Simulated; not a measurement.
# O2, PBE: a self-consistent calculation at fixed positions

Program: an electronic-structure code (development build), plane waves with its own PAW datasets. The system is an isolated atom, molecule or cluster in a periodic box.

## Input

Lengths are in Å, energies in eV and positions fractional. Keys for the starting density, mixing and convergence are left out.

```yaml
crystal:
  lattice:
    - [12.649996, 0.0, 0.0]
    - [0.0, 10.309583, 0.0]
    - [0.0, 0.0, 11.924662]
  atoms:
    - { symbol: O, position: [0.134889, 0.571304, 0.880701] }
    - { symbol: O, position: [0.07792, 0.515063, 0.810276] }
kpoints:
  mp_grid: { grid: [1, 1, 1], shift: [0.0, 0.0, 0.0] }
magnetization:
  spin_polarized: false
scf:
  occupations: { method: methfessel_paxton, width: 0.0119 }
  lower_state_search: "off"
hamiltonian:
  pseudopotentials: { kind: paw }
  xc: pbe
basis:
  ecutwfc: 420
```

## Result

- Free energy: -1128.7745 eV per cell, -564.3872 eV per atom (its zero depends on the PAW datasets)
- Energy extrapolated to zero smearing: -1128.7728 eV per cell
- Valence electrons: 12
- k-points at the start of the run: 1
- Spin: not polarised

Electrons near each atom are the smooth valence density's integral over a sphere (radii in Å: O 0.95). The spheres may overlap, only waves up to 11 Å⁻¹ are summed, and the values aren't ionic charges.

| Atom | Electrons |
|---|---|
| O 1 | 5.76 |
| O 2 | 5.76 |

Long-wave Fourier components of the smooth valence density, as its integral over the cell times exp(-iG·r), in electrons:

| h k l | d, Å | Re | Im |
|---|---|---|---|
| 1 0 0 | 12.650 | 9.07 | -7.16 |
| 0 0 1 | 11.925 | 6.45 | 9.42 |
| 0 1 0 | 10.310 | -11.0 | 3.06 |
| 1 0 1 | 8.677 | 10.1 | 3.14 |
| 1 0 -1 | 8.677 | -0.79 | -11.4 |
| 1 1 0 | 7.992 | -6.28 | 8.60 |
| 1 -1 0 | 7.992 | -10.5 | 4.40 |
| 0 1 1 | 7.799 | -7.99 | -6.72 |
| 0 1 -1 | 7.799 | -3.66 | 10.7 |
| 1 1 1 | 6.639 | -9.27 | -0.29 |
| 1 1 -1 | 6.639 | 3.67 | 10.4 |
| 1 -1 1 | 6.639 | -9.10 | -5.87 |
| 1 -1 -1 | 6.639 | -2.18 | 10.6 |
| 2 0 0 | 6.325 | 2.39 | -10.0 |

This state isn't known to be the ground state.
